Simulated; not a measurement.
# VYCu2O5, a composed functional: a self-consistent calculation at fixed positions

Program: an electronic-structure code (development build), plane waves with its own PAW datasets. The cell is a known structure type with other elements put in, at an estimated volume. It was generated, and needn't be a real material.

## Input

Lengths are in Å, energies in eV and positions fractional. Keys for the starting density, mixing and convergence are left out.

```yaml
crystal:
  lattice:
    - [3.718553, 0.0, 0.0]
    - [0.0, 3.718553, 0.0]
    - [0.0, 0.0, 7.167602]
  atoms:
    - { symbol: V, position: [0.0, 0.0, 0.0] }
    - { symbol: "Y", position: [0.0, 0.0, 0.5] }
    - { symbol: Cu, position: [0.5, 0.5, 0.2593] }
    - { symbol: Cu, position: [0.5, 0.5, 0.7407] }
    - { symbol: O, position: [0.5, 0.5, 0.0] }
    - { symbol: O, position: [0.0, 0.5, 0.3122] }
    - { symbol: O, position: [0.5, 0.0, 0.3122] }
    - { symbol: O, position: [0.0, 0.5, 0.6878] }
    - { symbol: O, position: [0.5, 0.0, 0.6878] }
kpoints:
  mp_grid: { grid: [5, 5, 3], shift: [0.0, 0.0, 0.0] }
magnetization:
  spin_polarized: false
scf:
  occupations: { method: fermi_dirac }
  lower_state_search: "off"
hamiltonian:
  pseudopotentials: { kind: paw }
  xc: { exchange: r2scan, correlation: pbe }
total_charge: -2
basis:
  ecutwfc: 500
```

## Result

- Free energy: -22853.4008 eV per cell, -2539.2668 eV per atom (its zero depends on the PAW datasets)
- Energy extrapolated to zero smearing: -22853.2908 eV per cell
- Valence electrons: 94
- k-points at the start of the run: 12
- Spin: not polarised

Electrons near each atom are the smooth valence density's integral over a sphere (radii in Å: V 1.40, Y 1.40, Cu 1.40, O 0.95). The spheres may overlap, only waves up to 11 Å⁻¹ are summed, and the values aren't ionic charges.

| Atom | Electrons |
|---|---|
| V 1 | 11.64 |
| Y 2 | 9.33 |
| Cu 3 | 20.18 |
| Cu 4 | 20.18 |
| O 5 | 5.79 |
| O 6 | 5.86 |
| O 7 | 5.86 |
| O 8 | 5.86 |
| O 9 | 5.86 |

Long-wave Fourier components of the smooth valence density, as its integral over the cell times exp(-iG·r), in electrons:

| h k l | d, Å | Re | Im |
|---|---|---|---|
| 0 0 1 | 7.168 | -2.73 | 0.00 |
| 0 1 0 | 3.719 | -20.6 | 0.00 |
| 1 0 0 | 3.719 | -20.6 | 0.00 |
| 0 0 2 | 3.584 | -24.5 | 0.00 |
| 1 1 0 | 2.629 | 26.9 | 0.00 |
| 1 -1 0 | 2.629 | 26.9 | 0.00 |
| 0 1 2 | 2.580 | 34.6 | 0.00 |
| 0 1 -2 | 2.580 | 34.6 | 0.00 |
| 1 0 2 | 2.580 | 34.6 | 0.00 |
| 1 0 -2 | 2.580 | 34.6 | 0.00 |
| 1 1 1 | 2.469 | 11.4 | 0.00 |
| 1 1 -1 | 2.469 | 11.4 | 0.00 |
| 1 -1 1 | 2.469 | 11.4 | 0.00 |
| 1 -1 -1 | 2.469 | 11.4 | 0.00 |

This state isn't known to be the ground state.
